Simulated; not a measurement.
# GeS4SrLu2, B3LYP: a self-consistent calculation at fixed positions

Program: an electronic-structure code (development build), plane waves with its own PAW datasets. The cell is a known structure type with other elements put in, at an estimated volume. It was generated, and needn't be a real material.

## Input

Lengths are in Å, energies in eV and positions fractional. Keys for the starting density, mixing and convergence are left out.

```yaml
crystal:
  lattice:
    - [-3.454703, 3.454703, 4.093152]
    - [3.454703, -3.454703, 4.093152]
    - [3.454703, 3.454703, -4.093152]
  atoms:
    - { symbol: Ge, position: [0.5, 0.5, 0.0] }
    - { symbol: S, position: [0.14205, 0.53335, 0.0] }
    - { symbol: S, position: [0.46665, 0.46665, 0.6087] }
    - { symbol: S, position: [0.53335, 0.14205, 0.0] }
    - { symbol: S, position: [0.85795, 0.85795, 0.3913] }
    - { symbol: Sr, position: [0.0, 0.0, 0.0] }
    - { symbol: Lu, position: [0.75, 0.25, 0.5] }
    - { symbol: Lu, position: [0.25, 0.75, 0.5] }
kpoints:
  mp_grid: { grid: [2, 2, 3], shift: [0, 0, 0] }
magnetization:
  spin_polarized: false
scf:
  occupations: { method: fermi_dirac }
hamiltonian:
  pseudopotentials: { kind: paw }
  xc: b3lyp
basis:
  ecutwfc: 420
```

## Result

The hybrid ran on the mesh above. Its free energy and density were then corrected to a 4×4×4 mesh, by adding the change that a BLYP run showed between the two meshes.

- Free energy: -40985.5287 eV per cell, -5123.1911 eV per atom (its zero depends on the PAW datasets)
- Valence electrons: 98
- k-points at the start of the run: 6
- Spin: not polarised

Electrons near each atom are the smooth valence density's integral over a sphere (radii in Å: Ge 1.40, S 1.32, Sr 1.40, Lu 1.40). The spheres may overlap, only waves up to 11 Å⁻¹ are summed, and the values aren't ionic charges.

| Atom | Electrons |
|---|---|
| Ge 1 | 13.10 |
| S 2 | 5.52 |
| S 3 | 5.52 |
| S 4 | 5.52 |
| S 5 | 5.52 |
| Sr 6 | 7.95 |
| Lu 7 | 22.92 |
| Lu 8 | 22.92 |

Long-wave Fourier components of the smooth valence density, as its integral over the cell times exp(-iG·r), in electrons:

| h k l | d, Å | Re | Im |
|---|---|---|---|
| 0 1 0 | 5.280 | -8.04 | 0.00 |
| 0 1 -1 | 5.280 | -8.04 | 0.00 |
| 1 0 0 | 5.280 | -8.04 | 0.00 |
| 1 0 -1 | 5.280 | -8.04 | 0.00 |
| 0 0 1 | 4.886 | -21.5 | 0.00 |
| 1 -1 0 | 4.886 | -21.5 | 0.00 |
| 1 1 -1 | 4.093 | -29.6 | 0.01 |
| 1 -1 1 | 3.455 | 42.4 | 0.00 |
| 1 -1 -1 | 3.455 | 42.4 | 0.00 |
| 0 2 -1 | 3.138 | 49.2 | -9.28 |
| 1 1 0 | 3.138 | 49.2 | 9.28 |
| 1 1 -2 | 3.138 | 49.2 | 9.28 |
| 2 0 -1 | 3.138 | 49.2 | -9.28 |
| 0 1 1 | 2.891 | -3.68 | -5.14 |

This state isn't known to be the ground state.
